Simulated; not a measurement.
# LaAg, a composed functional: a self-consistent calculation at fixed positions

Program: an electronic-structure code (development build), plane waves with its own PAW datasets. The cell matches entry 9008798 of the Crystallography Open Database, at 1.077 times its volume per atom.

## Input

Lengths are in Å, energies in eV and positions fractional. Keys for the starting density, mixing and convergence are left out.

```yaml
crystal:
  lattice:
    - [3.854362, 0.0, 0.0]
    - [0.0, 3.854362, 0.0]
    - [0.0, 0.0, 3.854362]
  atoms:
    - { symbol: La, position: [0.5, 0.5, 0.5] }
    - { symbol: Ag, position: [0.0, 0.0, 0.0] }
kpoints:
  mp_grid: { grid: [3, 3, 3], shift: [0, 0, 0] }
magnetization:
  spin_polarized: false
scf:
  occupations: { method: fermi_dirac }
hamiltonian:
  pseudopotentials: { kind: paw }
  xc: { preset: r2scan0, exx: 0.36 }
basis:
  ecutwfc: 500
```

## Result

The hybrid ran on the mesh above. Its free energy and density were then corrected to a 5×5×5 mesh, by adding the change that an r2SCAN run showed between the two meshes.

- Free energy: -13868.0981 eV per cell, -6934.0490 eV per atom (its zero depends on the PAW datasets)
- Valence electrons: 30
- k-points at the start of the run: 4
- Spin: not polarised

Electrons near each atom are the smooth valence density's integral over a sphere (radii in Å: La 1.40, Ag 1.40). The spheres may overlap, only waves up to 11 Å⁻¹ are summed, and the values aren't ionic charges.

| Atom | Electrons |
|---|---|
| La 1 | 8.08 |
| Ag 2 | 18.12 |

Long-wave Fourier components of the smooth valence density, as its integral over the cell times exp(-iG·r), in electrons:

| h k l | d, Å | Re | Im |
|---|---|---|---|
| 0 0 1 | 3.854 | 9.22 | 0.00 |
| 0 1 0 | 3.854 | 9.22 | 0.00 |
| 1 0 0 | 3.854 | 9.22 | 0.00 |
| 0 1 1 | 2.725 | 15.0 | 0.00 |
| 0 1 -1 | 2.725 | 15.0 | 0.00 |
| 1 0 1 | 2.725 | 15.0 | 0.00 |
| 1 0 -1 | 2.725 | 15.0 | 0.00 |
| 1 1 0 | 2.725 | 15.0 | 0.00 |
| 1 -1 0 | 2.725 | 15.0 | 0.00 |
| 1 1 1 | 2.225 | 7.35 | 0.00 |
| 1 1 -1 | 2.225 | 7.35 | 0.00 |
| 1 -1 1 | 2.225 | 7.35 | 0.00 |
| 1 -1 -1 | 2.225 | 7.35 | 0.00 |
| 0 0 2 | 1.927 | 9.07 | 0.00 |

This state isn't known to be the ground state.
